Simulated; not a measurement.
# Cl4Cr2, PBE0: a self-consistent calculation at fixed positions

Program: an electronic-structure code (development build), plane waves with its own PAW datasets. The cell is a crystal's, with a point defect. It was generated, and needn't be a real material. It carries a charge of -1 e.

## Input

Lengths are in Å, energies in eV and positions fractional. Keys for the starting density, mixing and convergence are left out.

```yaml
crystal:
  lattice:
    - [5.909432, -0.008865, 0.089591]
    - [-0.00983, 6.717254, -0.075836]
    - [0.052309, -0.039933, 3.572823]
  atoms:
    - { symbol: Cl, position: [0.988367, 0.99632, 0.992171] }
    - { symbol: Cr, position: [0.497272, 0.503114, 0.489888], spin: 3.0 }
    - { symbol: Cl, position: [0.278357, 0.357479, 0.002027] }
    - { symbol: Cl, position: [0.72555, 0.631567, 0.009838] }
    - { symbol: Cr, position: [0.772132, 0.136829, 0.50257], spin: 3.0 }
    - { symbol: Cl, position: [0.212186, 0.848638, 0.51578] }
kpoints:
  mp_grid: { grid: [3, 3, 5], shift: [0, 0, 0] }
magnetization:
  spin_polarized: true
scf:
  occupations: { method: fermi_dirac }
hamiltonian:
  pseudopotentials: { kind: paw }
  xc: pbe0
total_charge: -1
basis:
  ecutwfc: 420
```

## Result

- Free energy: -11072.5908 eV per cell, -1845.4318 eV per atom (its zero depends on the PAW datasets)
- Energy extrapolated to zero smearing: -11072.5908 eV per cell
- Valence electrons: 57
- k-points at the start of the run: 23
- Spin: collinear
- Total spin moment of the cell: about 1.0 μB

Electrons near each atom are the smooth valence density's integral over a sphere (radii in Å: Cl 1.28, Cr 1.40). The spheres may overlap, only waves up to 11 Å⁻¹ are summed, and the values aren't ionic charges. The spin moments are the program's own, from other spheres that don't overlap.

| Atom | Electrons | Spin moment, μB |
|---|---|---|
| Cl 1 | 6.45 | -0.07 |
| Cr 2 | 13.10 | -3.29 |
| Cl 3 | 6.32 | 0.04 |
| Cl 4 | 6.33 | 0.04 |
| Cr 5 | 13.03 | 3.79 |
| Cl 6 | 6.36 | -0.06 |

Long-wave Fourier components of the smooth valence density, as the integral over the cell of the density times exp(-iG·r), in electrons:

| h k l | d, Å | Re | Im |
|---|---|---|---|
| 0 1 0 | 6.716 | -2.56 | -4.41 |
| 1 0 0 | 5.907 | -5.25 | 6.62 |
| 1 -1 0 | 4.441 | 14.1 | 4.84 |
| 1 1 0 | 4.430 | 24.3 | 4.50 |
| 0 0 1 | 3.571 | -11.9 | -0.30 |
| 0 2 0 | 3.358 | 9.92 | -6.40 |
| 0 1 -1 | 3.183 | 0.00 | 2.70 |
| 0 1 1 | 3.124 | -0.17 | 5.27 |
| 1 0 1 | 3.097 | 10.2 | -4.47 |
| 1 0 -1 | 3.017 | 9.18 | -6.40 |
| 2 0 0 | 2.954 | -5.95 | 2.12 |
| 1 -2 0 | 2.922 | -24.7 | 0.63 |
| 1 2 0 | 2.916 | 12.7 | 0.06 |
| 1 -1 1 | 2.835 | 7.99 | -5.52 |

This state isn't known to be the ground state.
